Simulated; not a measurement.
# Se2Pt2O7F, PBE: a self-consistent calculation at fixed positions

Program: an electronic-structure code (development build), plane waves with its own PAW datasets. The cell is a crystal's, with a point defect. It was generated, and needn't be a real material.

## Input

Lengths are in Å, energies in eV and positions fractional. Keys for the starting density, mixing and convergence are left out.

```yaml
crystal:
  lattice:
    - [-0.000318, 4.843202, 0.006357]
    - [4.852237, -0.000318, 0.008007]
    - [2.416419, 2.413867, -5.768655]
  atoms:
    - { symbol: Se, position: [0.884872, 0.62027, 0.752981] }
    - { symbol: Se, position: [0.112397, 0.370208, 0.253451] }
    - { symbol: Pt, position: [0.365302, 0.133154, 0.745417] }
    - { symbol: Pt, position: [0.622021, 0.868505, 0.264177] }
    - { symbol: O, position: [0.15081, 0.272, 0.909904] }
    - { symbol: O, position: [0.782975, 0.92365, 0.408832] }
    - { symbol: O, position: [0.418192, 0.794338, 0.919276] }
    - { symbol: O, position: [0.300612, 0.642217, 0.419627] }
    - { symbol: O, position: [0.822338, 0.739273, 0.088366] }
    - { symbol: O, position: [0.208096, 0.06084, 0.590026] }
    - { symbol: O, position: [0.560374, 0.200275, 0.100078] }
    - { symbol: F, position: [0.701727, 0.33901, 0.596437] }
kpoints:
  mp_grid: { grid: [4, 4, 3], shift: [0.5, 0.0, 0.0] }
magnetization:
  spin_polarized: false
scf:
  occupations: { method: fermi_dirac }
  lower_state_search: "off"
hamiltonian:
  pseudopotentials: { kind: paw }
  xc: pbe
basis:
  ecutwfc: 420
```

## Result

- Free energy: -40727.3968 eV per cell, -3393.9497 eV per atom (its zero depends on the PAW datasets)
- Energy extrapolated to zero smearing: -40727.2865 eV per cell
- Valence electrons: 117
- k-points at the start of the run: 24
- Spin: not polarised

Electrons near each atom are the smooth valence density's integral over a sphere (radii in Å: Se 1.40, Pt 1.40, O 0.95, F 0.96). The spheres may overlap, only waves up to 11 Å⁻¹ are summed, and the values aren't ionic charges.

| Atom | Electrons |
|---|---|
| Se 1 | 14.71 |
| Se 2 | 14.70 |
| Pt 3 | 20.37 |
| Pt 4 | 20.87 |
| O 5 | 6.06 |
| O 6 | 6.17 |
| O 7 | 5.75 |
| O 8 | 5.90 |
| O 9 | 6.08 |
| O 10 | 5.95 |
| O 11 | 5.81 |
| F 12 | 7.00 |

Long-wave Fourier components of the smooth valence density, as its integral over the cell times exp(-iG·r), in electrons:

| h k l | d, Å | Re | Im |
|---|---|---|---|
| 0 0 1 | 5.776 | -2.57 | 0.56 |
| 0 1 0 | 4.479 | 4.88 | -1.25 |
| 1 0 0 | 4.471 | -4.31 | 0.16 |
| 0 1 1 | 4.468 | 7.33 | -0.62 |
| 1 0 1 | 4.462 | 8.03 | 0.54 |
| 1 -1 0 | 3.428 | 0.62 | 0.14 |
| 1 1 1 | 3.428 | 0.07 | 1.05 |
| 0 1 -1 | 3.021 | -8.03 | 1.72 |
| 1 0 -1 | 3.018 | -8.03 | -2.12 |
| 0 1 2 | 3.011 | -9.40 | 2.02 |
| 1 0 2 | 3.010 | 5.54 | 0.78 |
| 1 1 0 | 2.953 | -41.0 | -1.78 |
| 1 -1 1 | 2.949 | 44.5 | -0.77 |
| 1 -1 -1 | 2.947 | -42.2 | 0.41 |

This state isn't known to be the ground state.
